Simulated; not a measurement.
# SnCa3O, PBE with spin-orbit coupling: a self-consistent calculation at fixed positions

Program: an electronic-structure code (development build), plane waves with its own PAW datasets. The cell matches entry 1525461 of the Crystallography Open Database, at 0.972 times its volume per atom.

## Input

Lengths are in Å, energies in eV and positions fractional. Keys for the starting density, mixing and convergence are left out.

```yaml
crystal:
  lattice:
    - [4.789065, 0.0, 0.0]
    - [0.0, 4.789065, 0.0]
    - [0.0, 0.0, 4.789065]
  atoms:
    - { symbol: Sn, position: [0.5, 0.5, 0.5] }
    - { symbol: Ca, position: [0.5, 0.0, 0.0] }
    - { symbol: Ca, position: [0.0, 0.5, 0.0] }
    - { symbol: Ca, position: [0.0, 0.0, 0.5] }
    - { symbol: O, position: [0.0, 0.0, 0.0] }
kpoints:
  mp_grid: { grid: [4, 4, 4], shift: [0.0, 0.0, 0.0] }
magnetization:
  noncollinear: true
  spin_orbit: true
scf:
  occupations: { method: cold, width: 0.0185 }
hamiltonian:
  pseudopotentials: { kind: paw_fr }
  xc: pbe
basis:
  ecutwfc: 420
```

## Result

- Free energy: -12050.0796 eV per cell, -2410.0159 eV per atom (its zero depends on the PAW datasets)
- Energy extrapolated to zero smearing: -12050.0796 eV per cell
- Valence electrons: 50
- k-points at the start of the run: 10
- Spin: spinor wavefunctions, with every site's spin moment under 0.01 μB

Electrons near each atom are the smooth valence density's integral over a sphere (radii in Å: Sn 1.40, Ca 1.40, O 0.95). The spheres may overlap, only waves up to 11 Å⁻¹ are summed, and the values aren't ionic charges.

| Atom | Electrons |
|---|---|
| Sn 1 | 12.37 |
| Ca 2 | 8.55 |
| Ca 3 | 8.55 |
| Ca 4 | 8.55 |
| O 5 | 5.66 |

Long-wave Fourier components of the smooth valence density, as its integral over the cell times exp(-iG·r), in electrons:

| h k l | d, Å | Re | Im |
|---|---|---|---|
| 0 0 1 | 4.789 | 1.81 | 0.00 |
| 0 1 0 | 4.789 | 1.81 | 0.00 |
| 1 0 0 | 4.789 | 1.81 | 0.00 |
| 0 1 1 | 3.386 | 7.75 | 0.00 |
| 0 1 -1 | 3.386 | 7.75 | 0.00 |
| 1 0 1 | 3.386 | 7.75 | 0.00 |
| 1 0 -1 | 3.386 | 7.75 | 0.00 |
| 1 1 0 | 3.386 | 7.75 | 0.00 |
| 1 -1 0 | 3.386 | 7.75 | 0.00 |
| 1 1 1 | 2.765 | -18.9 | 0.00 |
| 1 1 -1 | 2.765 | -18.9 | 0.00 |
| 1 -1 1 | 2.765 | -18.9 | 0.00 |
| 1 -1 -1 | 2.765 | -18.9 | 0.00 |
| 0 0 2 | 2.394 | 23.9 | 0.00 |

This state isn't known to be the ground state.
